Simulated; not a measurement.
# Ca2Al4, HSE06: a self-consistent calculation at fixed positions

Program: an electronic-structure code (development build), plane waves with its own PAW datasets. The cell is strained, with displaced atoms. It was generated, and needn't be a real material.

## Input

Lengths are in Å, energies in eV and positions fractional. Keys for the starting density, mixing and convergence are left out.

```yaml
crystal:
  lattice:
    - [-0.036522, 4.044028, 4.011531]
    - [4.005796, -0.058451, 4.03346]
    - [3.988518, 4.048679, -0.041173]
  atoms:
    - { symbol: Ca, position: [0.122717, 0.119126, 0.123027] }
    - { symbol: Ca, position: [0.878348, 0.874749, 0.870123] }
    - { symbol: Al, position: [0.502842, 0.498921, 0.495172] }
    - { symbol: Al, position: [0.989663, 0.507731, 0.505658] }
    - { symbol: Al, position: [0.49623, 0.501673, 0.009742] }
    - { symbol: Al, position: [0.49698, 0.002076, 0.503752] }
kpoints:
  mp_grid: { grid: [2, 2, 2], shift: [0, 0, 0] }
magnetization:
  spin_polarized: false
scf:
  occupations: { method: methfessel_paxton, width: 0.2044 }
hamiltonian:
  pseudopotentials: { kind: paw }
  xc: hse06
basis:
  ecutwfc: 420
```

## Result

The hybrid ran on the mesh above. Its free energy and density were then corrected to a 4×4×4 mesh, by adding the change that a PBE run showed between the two meshes.

- Free energy: -5788.5509 eV per cell, -964.7585 eV per atom (its zero depends on the PAW datasets)
- Valence electrons: 32
- k-points at the start of the run: 8
- Spin: not polarised

Electrons near each atom are the smooth valence density's integral over a sphere (radii in Å: Ca 1.40, Al 1.40). The spheres may overlap, only waves up to 11 Å⁻¹ are summed, and the values aren't ionic charges.

| Atom | Electrons |
|---|---|
| Ca 1 | 8.45 |
| Ca 2 | 8.44 |
| Al 3 | 1.96 |
| Al 4 | 2.01 |
| Al 5 | 2.00 |
| Al 6 | 2.01 |

Long-wave Fourier components of the smooth valence density, as the integral over the cell of the density times exp(-iG·r), in electrons:

| h k l | d, Å | Re | Im |
|---|---|---|---|
| 0 1 0 | 4.707 | 7.67 | 0.27 |
| 0 0 1 | 4.681 | 7.37 | 0.18 |
| 1 0 0 | 4.674 | 7.65 | 0.02 |
| 1 1 1 | 4.618 | -7.09 | -0.56 |
| 1 0 1 | 4.075 | 0.07 | 0.02 |
| 1 1 0 | 4.043 | 0.40 | -0.04 |
| 0 1 1 | 4.015 | 0.03 | 0.09 |
| 0 1 -1 | 2.893 | 10.7 | -0.07 |
| 1 -1 0 | 2.879 | 10.6 | -0.30 |
| 1 0 -1 | 2.856 | 10.6 | -0.35 |
| 2 1 1 | 2.848 | -10.7 | -0.33 |
| 1 2 1 | 2.842 | -10.6 | -0.55 |
| 1 1 2 | 2.841 | -10.6 | -0.62 |
| 1 -1 1 | 2.471 | 6.61 | -0.01 |

This state isn't known to be the ground state.
